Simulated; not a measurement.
# Tb4In2Sn4, a composed functional: a self-consistent calculation at fixed positions

Program: an electronic-structure code (development build), plane waves with its own PAW datasets. The cell is a known structure type with other elements put in, then strained and with its atoms displaced. It was generated, and needn't be a real material.

## Input

Lengths are in Å, energies in eV and positions fractional. Keys for the starting density, mixing and convergence are left out.

```yaml
crystal:
  lattice:
    - [7.434268, 0.019181, 0.011265]
    - [0.019181, 7.383082, 0.004396]
    - [0.006463, 0.002522, 4.250985]
  atoms:
    - { symbol: Tb, position: [0.197983, 0.678097, 0.487594] }
    - { symbol: Tb, position: [0.321157, 0.189319, 0.494266] }
    - { symbol: Tb, position: [0.820395, 0.327644, 0.513863] }
    - { symbol: Tb, position: [0.683659, 0.822051, 0.508967] }
    - { symbol: In, position: [0.99354, 0.988893, 0.003406] }
    - { symbol: In, position: [0.498308, 0.496578, 0.984531] }
    - { symbol: Sn, position: [0.380067, 0.88089, 0.998648] }
    - { symbol: Sn, position: [0.120724, 0.387722, 0.008247] }
    - { symbol: Sn, position: [0.628935, 0.119674, 0.996175] }
    - { symbol: Sn, position: [0.87386, 0.620611, 0.004304] }
kpoints:
  mp_grid: { grid: [3, 3, 4], shift: [0.0, 0.0, 0.0] }
magnetization:
  spin_polarized: false
scf:
  occupations: { method: fermi_dirac }
  lower_state_search: "off"
hamiltonian:
  pseudopotentials: { kind: paw }
  xc: { exchange: { pbe: 0.77, b88: 0.23 }, correlation: pbe }
basis:
  ecutwfc: 420
```

## Result

- Free energy: -75106.0837 eV per cell, -7510.6084 eV per atom (its zero depends on the PAW datasets)
- Energy extrapolated to zero smearing: -75104.4516 eV per cell
- Valence electrons: 158
- k-points at the start of the run: 19
- Spin: not polarised

Electrons near each atom are the smooth valence density's integral over a sphere (radii in Å: Tb 1.40, In 1.40, Sn 1.40). The spheres may overlap, only waves up to 11 Å⁻¹ are summed, and the values aren't ionic charges.

| Atom | Electrons |
|---|---|
| Tb 1 | 16.99 |
| Tb 2 | 16.96 |
| Tb 3 | 16.99 |
| Tb 4 | 17.00 |
| In 5 | 11.52 |
| In 6 | 11.55 |
| Sn 7 | 12.63 |
| Sn 8 | 12.65 |
| Sn 9 | 12.63 |
| Sn 10 | 12.66 |

Long-wave Fourier components of the smooth valence density, as its integral over the cell times exp(-iG·r), in electrons:

| h k l | d, Å | Re | Im |
|---|---|---|---|
| 1 0 0 | 7.434 | -1.41 | 0.64 |
| 0 1 0 | 7.383 | -1.99 | 0.81 |
| 1 1 0 | 5.252 | -13.5 | 1.78 |
| 1 -1 0 | 5.225 | -13.7 | 1.81 |
| 0 0 1 | 4.251 | 3.11 | 0.68 |
| 2 0 0 | 3.717 | -18.3 | 3.68 |
| 1 0 1 | 3.695 | -2.14 | -0.44 |
| 0 2 0 | 3.692 | -12.7 | 3.40 |
| 0 1 1 | 3.686 | 1.89 | 0.75 |
| 1 0 -1 | 3.685 | 4.77 | 3.06 |
| 0 1 -1 | 3.682 | 0.21 | 1.15 |
| 2 1 0 | 3.327 | 9.88 | -2.39 |
| 2 -1 0 | 3.313 | -7.37 | 0.73 |
| 1 2 0 | 3.313 | -8.57 | 3.30 |

This state isn't known to be the ground state.
